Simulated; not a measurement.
# Li2Ir2F13, PBE: a self-consistent calculation at fixed positions

Program: an electronic-structure code (development build), plane waves with its own PAW datasets. The cell is a crystal's, with a point defect. It was generated, and needn't be a real material.

## Input

Lengths are in Å, energies in eV and positions fractional. Keys for the starting density, mixing and convergence are left out.

```yaml
crystal:
  lattice:
    - [7.842342, 4.58657, 0.015214]
    - [-2.63323, 4.619679, 0.019174]
    - [-2.625448, 1.56425, 4.690923]
  atoms:
    - { symbol: Li, position: [0.246216, 0.24758, 0.492211] }
    - { symbol: Li, position: [0.747086, 0.755981, 0.497841] }
    - { symbol: Ir, position: [0.000917, 0.999002, 0.006309] }
    - { symbol: Ir, position: [0.498658, 0.495002, 0.003693] }
    - { symbol: F, position: [0.125367, 0.231832, 0.774955] }
    - { symbol: F, position: [0.619848, 0.747066, 0.754665] }
    - { symbol: F, position: [0.321242, 0.789336, 0.771025] }
    - { symbol: F, position: [0.817172, 0.303634, 0.755874] }
    - { symbol: F, position: [0.45034, 0.321342, 0.758439] }
    - { symbol: F, position: [0.947531, 0.829035, 0.764252] }
    - { symbol: F, position: [0.385755, 0.25235, 0.240738] }
    - { symbol: F, position: [0.880679, 0.772187, 0.220002] }
    - { symbol: F, position: [0.182448, 0.705723, 0.238191] }
    - { symbol: F, position: [0.679271, 0.193463, 0.242403] }
    - { symbol: F, position: [0.062082, 0.174233, 0.254542] }
    - { symbol: F, position: [0.553393, 0.686209, 0.232755] }
    - { symbol: F, position: [0.361594, 0.863503, 0.172803] }
kpoints:
  mp_grid: { grid: [2, 4, 4], shift: [0.0, 0.5, 0.0] }
magnetization:
  spin_polarized: false
scf:
  occupations: { method: fermi_dirac }
  lower_state_search: "off"
hamiltonian:
  pseudopotentials: { kind: paw }
  xc: pbe
basis:
  ecutwfc: 420
```

## Result

- Free energy: -34780.7538 eV per cell, -2045.9267 eV per atom (its zero depends on the PAW datasets)
- Energy extrapolated to zero smearing: -34780.4626 eV per cell
- Valence electrons: 131
- k-points at the start of the run: 16
- Spin: not polarised

Electrons near each atom are the smooth valence density's integral over a sphere (radii in Å: Li 1.40, Ir 1.40, F 0.96). The spheres may overlap, only waves up to 11 Å⁻¹ are summed, and the values aren't ionic charges.

| Atom | Electrons |
|---|---|
| Li 1 | 2.87 |
| Li 2 | 2.89 |
| Ir 3 | 16.47 |
| Ir 4 | 16.36 |
| F 5 | 6.67 |
| F 6 | 6.65 |
| F 7 | 6.68 |
| F 8 | 6.66 |
| F 9 | 6.65 |
| F 10 | 6.67 |
| F 11 | 6.68 |
| F 12 | 6.72 |
| F 13 | 6.65 |
| F 14 | 6.68 |
| F 15 | 6.66 |
| F 16 | 6.62 |
| F 17 | 6.48 |

Long-wave Fourier components of the smooth valence density, as its integral over the cell times exp(-iG·r), in electrons:

| h k l | d, Å | Re | Im |
|---|---|---|---|
| 1 0 0 | 8.652 | -5.12 | -5.59 |
| 1 0 -1 | 4.773 | 3.22 | -6.12 |
| 0 0 1 | 4.684 | 30.4 | -6.31 |
| 0 1 1 | 4.638 | 5.97 | -1.65 |
| 0 1 0 | 4.610 | 6.28 | 4.63 |
| 1 1 0 | 4.371 | 27.2 | -5.20 |
| 1 -1 -1 | 4.349 | 21.7 | -5.90 |
| 2 0 0 | 4.326 | 24.4 | 5.14 |
| 1 1 1 | 3.869 | 33.2 | -2.49 |
| 1 -1 0 | 3.821 | 32.0 | -0.35 |
| 2 0 -1 | 3.809 | 31.0 | 3.69 |
| 1 0 1 | 3.676 | -5.84 | 0.57 |
| 2 1 0 | 3.443 | -5.24 | 1.79 |
| 2 -1 -1 | 3.410 | -1.80 | 5.11 |

This state isn't known to be the ground state.
